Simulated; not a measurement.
# BaSnP2O8, PBE: a self-consistent calculation at fixed positions

Program: an electronic-structure code (development build), plane waves with its own PAW datasets. The cell is disordered. It was generated, and needn't be a real material.

## Input

Lengths are in Å, energies in eV and positions fractional. Keys for the starting density, mixing and convergence are left out.

```yaml
crystal:
  lattice:
    - [5.534463, 0.8077, 0.793992]
    - [1.258756, 5.301262, -0.486398]
    - [-0.320964, 0.148199, 5.944814]
  atoms:
    - { symbol: Ba, position: [0.832091, 0.264091, 0.913847] }
    - { symbol: Sn, position: [0.868594, 0.780902, 0.249849] }
    - { symbol: P, position: [0.442285, 0.629794, 0.625597] }
    - { symbol: P, position: [0.386285, 0.166117, 0.638979] }
    - { symbol: O, position: [0.411575, 0.348767, 0.325082] }
    - { symbol: O, position: [0.72105, 0.225987, 0.445771] }
    - { symbol: O, position: [0.266654, 0.710176, 0.330781] }
    - { symbol: O, position: [0.082706, 0.084399, 0.439972] }
    - { symbol: O, position: [0.518925, 0.883326, 0.887155] }
    - { symbol: O, position: [0.305419, 0.16514, 0.103251] }
    - { symbol: O, position: [0.310916, 0.671906, 0.006861] }
    - { symbol: O, position: [0.432778, 0.934509, 0.314264] }
kpoints:
  mp_grid: { grid: [4, 4, 3], shift: [0.0, 0.0, 0.5] }
magnetization:
  spin_polarized: false
scf:
  occupations: { method: fermi_dirac }
  lower_state_search: "off"
hamiltonian:
  pseudopotentials: { kind: paw }
  xc: pbe
basis:
  ecutwfc: 420
```

## Result

- Free energy: -17998.1039 eV per cell, -1499.8420 eV per atom (its zero depends on the PAW datasets)
- Energy extrapolated to zero smearing: -17997.9976 eV per cell
- Valence electrons: 82
- k-points at the start of the run: 26
- Spin: not polarised

Electrons near each atom are the smooth valence density's integral over a sphere (radii in Å: Ba 1.40, Sn 1.40, P 1.39, O 0.95). The spheres may overlap, only waves up to 11 Å⁻¹ are summed, and the values aren't ionic charges.

| Atom | Electrons |
|---|---|
| Ba 1 | 7.34 |
| Sn 2 | 12.06 |
| P 3 | 4.21 |
| P 4 | 4.17 |
| O 5 | 5.39 |
| O 6 | 5.44 |
| O 7 | 5.43 |
| O 8 | 5.38 |
| O 9 | 5.39 |
| O 10 | 5.32 |
| O 11 | 5.37 |
| O 12 | 5.44 |

Long-wave Fourier components of the smooth valence density, as its integral over the cell times exp(-iG·r), in electrons:

| h k l | d, Å | Re | Im |
|---|---|---|---|
| 0 0 1 | 5.890 | -2.29 | -21.2 |
| 1 0 0 | 5.246 | -10.5 | -6.77 |
| 0 1 0 | 5.086 | 11.0 | 2.59 |
| 1 1 0 | 4.568 | 3.85 | 0.68 |
| 1 0 1 | 4.190 | -5.23 | -4.21 |
| 0 1 -1 | 4.094 | -10.3 | 8.90 |
| 1 0 -1 | 3.692 | 2.74 | 2.67 |
| 0 1 1 | 3.644 | 5.17 | 1.64 |
| 1 1 1 | 3.619 | 4.30 | 0.68 |
| 1 1 -1 | 3.601 | -17.3 | -6.33 |
| 1 -1 0 | 3.130 | -2.50 | 0.32 |
| 1 -1 1 | 2.950 | -12.9 | -2.93 |
| 0 0 2 | 2.945 | -1.72 | 15.2 |
| 2 1 0 | 2.775 | -0.34 | 0.27 |

This state isn't known to be the ground state.
